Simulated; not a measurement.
# SP4, a composed functional: a self-consistent calculation at fixed positions

Program: an electronic-structure code (development build), plane waves with its own PAW datasets. The cell is a known structure type with other elements put in, at an estimated volume. It was generated, and needn't be a real material.

## Input

Lengths are in Å, energies in eV and positions fractional. Keys for the starting density, mixing and convergence are left out.

```yaml
crystal:
  lattice:
    - [-2.825917, 2.825917, 2.825917]
    - [2.825917, -2.825917, 2.825917]
    - [2.825917, 2.825917, -2.825917]
  atoms:
    - { symbol: S, position: [0.0, 0.0, 0.0] }
    - { symbol: P, position: [0.5, 0.5, 0.5] }
    - { symbol: P, position: [0.5, 0.0, 0.0] }
    - { symbol: P, position: [0.0, 0.0, 0.5] }
    - { symbol: P, position: [0.0, 0.5, 0.0] }
kpoints:
  mp_grid: { grid: [5, 5, 5], shift: [0.0, 0.0, 0.0] }
magnetization:
  spin_polarized: false
scf:
  occupations: { method: fermi_dirac, width: 0.0205 }
  lower_state_search: "off"
hamiltonian:
  pseudopotentials: { kind: paw }
  xc: { exchange: { rpw86: 0.44, pbe: 0.56 }, correlation: lyp }
basis:
  ecutwfc: 420
```

## Result

- Free energy: -3953.4334 eV per cell, -790.6867 eV per atom (its zero depends on the PAW datasets)
- Energy extrapolated to zero smearing: -3953.4322 eV per cell
- Valence electrons: 26
- k-points at the start of the run: 10
- Spin: not polarised

Electrons near each atom are the smooth valence density's integral over a sphere (radii in Å: S 1.32, P 1.39). The spheres may overlap, only waves up to 11 Å⁻¹ are summed, and the values aren't ionic charges.

| Atom | Electrons |
|---|---|
| S 1 | 5.64 |
| P 2 | 4.26 |
| P 3 | 4.26 |
| P 4 | 4.26 |
| P 5 | 4.26 |

Long-wave Fourier components of the smooth valence density, as its integral over the cell times exp(-iG·r), in electrons:

| h k l | d, Å | Re | Im |
|---|---|---|---|
| 0 0 1 | 3.997 | 3.63 | 0.00 |
| 0 1 0 | 3.997 | 3.63 | 0.00 |
| 0 1 -1 | 3.997 | 3.63 | 0.00 |
| 1 0 0 | 3.997 | 3.63 | 0.00 |
| 1 0 -1 | 3.997 | 3.63 | 0.00 |
| 1 -1 0 | 3.997 | 3.63 | 0.00 |
| 1 1 -1 | 2.826 | -3.66 | 0.00 |
| 1 -1 1 | 2.826 | -3.66 | 0.00 |
| 1 -1 -1 | 2.826 | -3.66 | 0.00 |
| 0 1 1 | 2.307 | 1.52 | 0.00 |
| 0 1 -2 | 2.307 | 1.52 | 0.00 |
| 0 2 -1 | 2.307 | 1.52 | 0.00 |
| 1 0 1 | 2.307 | 1.52 | 0.00 |
| 1 0 -2 | 2.307 | 1.52 | 0.00 |

This state isn't known to be the ground state.
